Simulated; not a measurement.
# MgSbF6, a composed functional: a self-consistent calculation at fixed positions

Program: an electronic-structure code (development build), plane waves with its own PAW datasets. The cell is a known structure type with other elements put in, at an estimated volume. It was generated, and needn't be a real material.

## Input

Lengths are in Å, energies in eV and positions fractional. Keys for the starting density, mixing and convergence are left out.

```yaml
crystal:
  lattice:
    - [2.594347, 4.493537, 0.0]
    - [-2.594347, 4.493537, 0.0]
    - [-2.594347, 1.497842, 4.598991]
  atoms:
    - { symbol: Mg, position: [0.0, 0.0, 0.0] }
    - { symbol: Sb, position: [0.5, 0.0, 0.5] }
    - { symbol: F, position: [0.239, 0.859, 0.76] }
    - { symbol: F, position: [0.902, 0.479, 0.76] }
    - { symbol: F, position: [0.619, 0.142, 0.76] }
    - { symbol: F, position: [0.761, 0.141, 0.24] }
    - { symbol: F, position: [0.098, 0.521, 0.24] }
    - { symbol: F, position: [0.381, 0.858, 0.24] }
kpoints:
  mp_grid: { grid: [4, 5, 4], shift: [0.5, 0.0, 0.5] }
magnetization:
  spin_polarized: false
scf:
  occupations: { method: fermi_dirac }
  lower_state_search: "off"
hamiltonian:
  pseudopotentials: { kind: paw }
  xc: { exchange: r2scan, correlation: pbesol }
basis:
  ecutwfc: 500
```

## Result

- Free energy: -13309.7931 eV per cell, -1663.7241 eV per atom (its zero depends on the PAW datasets)
- Energy extrapolated to zero smearing: -13309.7370 eV per cell
- Valence electrons: 67
- k-points at the start of the run: 40
- Spin: not polarised

Electrons near each atom are the smooth valence density's integral over a sphere (radii in Å: Mg 1.40, Sb 1.40, F 0.96). The spheres may overlap, only waves up to 11 Å⁻¹ are summed, and the values aren't ionic charges.

| Atom | Electrons |
|---|---|
| Mg 1 | 10.09 |
| Sb 2 | 12.94 |
| F 3 | 6.76 |
| F 4 | 6.76 |
| F 5 | 6.76 |
| F 6 | 6.76 |
| F 7 | 6.76 |
| F 8 | 6.76 |

Long-wave Fourier components of the smooth valence density, as its integral over the cell times exp(-iG·r), in electrons:

| h k l | d, Å | Re | Im |
|---|---|---|---|
| 0 0 1 | 4.599 | -0.56 | 0.00 |
| 1 1 0 | 4.273 | -0.83 | 0.00 |
| 0 1 1 | 4.273 | -0.83 | 0.00 |
| 1 0 0 | 4.273 | -0.83 | 0.00 |
| 1 1 1 | 3.765 | 20.9 | 0.00 |
| 1 0 -1 | 3.765 | 20.9 | 0.00 |
| 0 1 0 | 3.765 | 20.9 | 0.00 |
| 1 1 -1 | 2.736 | 12.2 | 0.00 |
| 0 1 2 | 2.736 | 12.2 | 0.00 |
| 1 0 1 | 2.736 | 12.2 | 0.00 |
| 1 2 1 | 2.594 | -0.26 | 0.00 |
| 2 1 0 | 2.594 | -0.26 | 0.00 |
| 1 -1 -1 | 2.594 | -0.26 | 0.00 |
| 0 1 -1 | 2.351 | -1.85 | 0.00 |

This state isn't known to be the ground state.
